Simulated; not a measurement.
# Hg4Fe4Br4O4, LDA: a self-consistent calculation at fixed positions

Program: an electronic-structure code (development build), plane waves with its own PAW datasets. The cell is a known structure type with other elements put in, at an estimated volume. It was generated, and needn't be a real material.

## Input

Lengths are in Å, energies in eV and positions fractional. Keys for the starting density, mixing and convergence are left out.

```yaml
crystal:
  lattice:
    - [8.277766, 0.0, 0.0]
    - [4.138883, -8.44253, 0.0]
    - [0.0, 0.0, -4.238317]
  atoms:
    - { symbol: Hg, position: [0.7382, 0.0, 0.5] }
    - { symbol: Hg, position: [0.2618, 0.0, 0.5] }
    - { symbol: Hg, position: [0.8529, 0.2942, 0.5] }
    - { symbol: Hg, position: [0.1471, 0.7058, 0.5] }
    - { symbol: Fe, position: [0.5736, 0.2794, 0.0] }
    - { symbol: Fe, position: [0.4264, 0.7206, 0.0] }
    - { symbol: Fe, position: [0.853, 0.7206, 0.0] }
    - { symbol: Fe, position: [0.147, 0.2794, 0.0] }
    - { symbol: Br, position: [0.7525, 0.495, 0.0] }
    - { symbol: Br, position: [0.2475, 0.505, 0.0] }
    - { symbol: Br, position: [0.5, 0.0, 0.0] }
    - { symbol: Br, position: [0.0, 0.0, 0.0] }
    - { symbol: O, position: [0.6078, 0.2586, 0.5] }
    - { symbol: O, position: [0.3922, 0.7414, 0.5] }
    - { symbol: O, position: [0.8664, 0.7414, 0.5] }
    - { symbol: O, position: [0.1336, 0.2586, 0.5] }
kpoints:
  mp_grid: { grid: [3, 2, 4], shift: [0.0, 0.0, 0.5] }
magnetization:
  spin_polarized: false
scf:
  occupations: { method: fermi_dirac, width: 0.0117 }
  lower_state_search: "off"
hamiltonian:
  pseudopotentials: { kind: paw }
  xc: lda
basis:
  ecutwfc: 420
```

## Result

- Free energy: -84748.6965 eV per cell, -5296.7935 eV per atom (its zero depends on the PAW datasets)
- Energy extrapolated to zero smearing: -84748.6847 eV per cell
- Valence electrons: 196
- k-points at the start of the run: 8
- Spin: not polarised

Electrons near each atom are the smooth valence density's integral over a sphere (radii in Å: Hg 1.40, Fe 1.40, Br 1.40, O 0.95). The spheres may overlap, only waves up to 11 Å⁻¹ are summed, and the values aren't ionic charges.

| Atom | Electrons |
|---|---|
| Hg 1 | 18.63 |
| Hg 2 | 18.63 |
| Hg 3 | 18.64 |
| Hg 4 | 18.64 |
| Fe 5 | 15.24 |
| Fe 6 | 15.24 |
| Fe 7 | 15.24 |
| Fe 8 | 15.24 |
| Br 9 | 6.08 |
| Br 10 | 6.08 |
| Br 11 | 6.04 |
| Br 12 | 6.03 |
| O 13 | 5.51 |
| O 14 | 5.51 |
| O 15 | 5.51 |
| O 16 | 5.51 |

Long-wave Fourier components of the smooth valence density, as its integral over the cell times exp(-iG·r), in electrons:

| h k l | d, Å | Re | Im |
|---|---|---|---|
| 0 1 0 | 8.443 | 14.6 | 0.00 |
| 1 0 0 | 7.433 | 9.47 | 0.00 |
| 1 1 0 | 7.433 | 9.47 | 0.00 |
| 1 2 0 | 4.654 | -20.5 | 0.00 |
| 1 -1 0 | 4.654 | -20.5 | 0.00 |
| 0 0 1 | 4.238 | -11.9 | 0.00 |
| 0 2 0 | 4.221 | -47.6 | 0.00 |
| 2 1 0 | 4.139 | -49.6 | 0.00 |
| 0 1 1 | 3.788 | -29.4 | 0.00 |
| 0 1 -1 | 3.788 | -29.4 | 0.00 |
| 2 0 0 | 3.716 | -27.1 | 0.00 |
| 2 2 0 | 3.716 | -27.1 | 0.00 |
| 1 0 1 | 3.682 | -21.3 | 0.00 |
| 1 0 -1 | 3.682 | -21.3 | 0.00 |

This state isn't known to be the ground state.
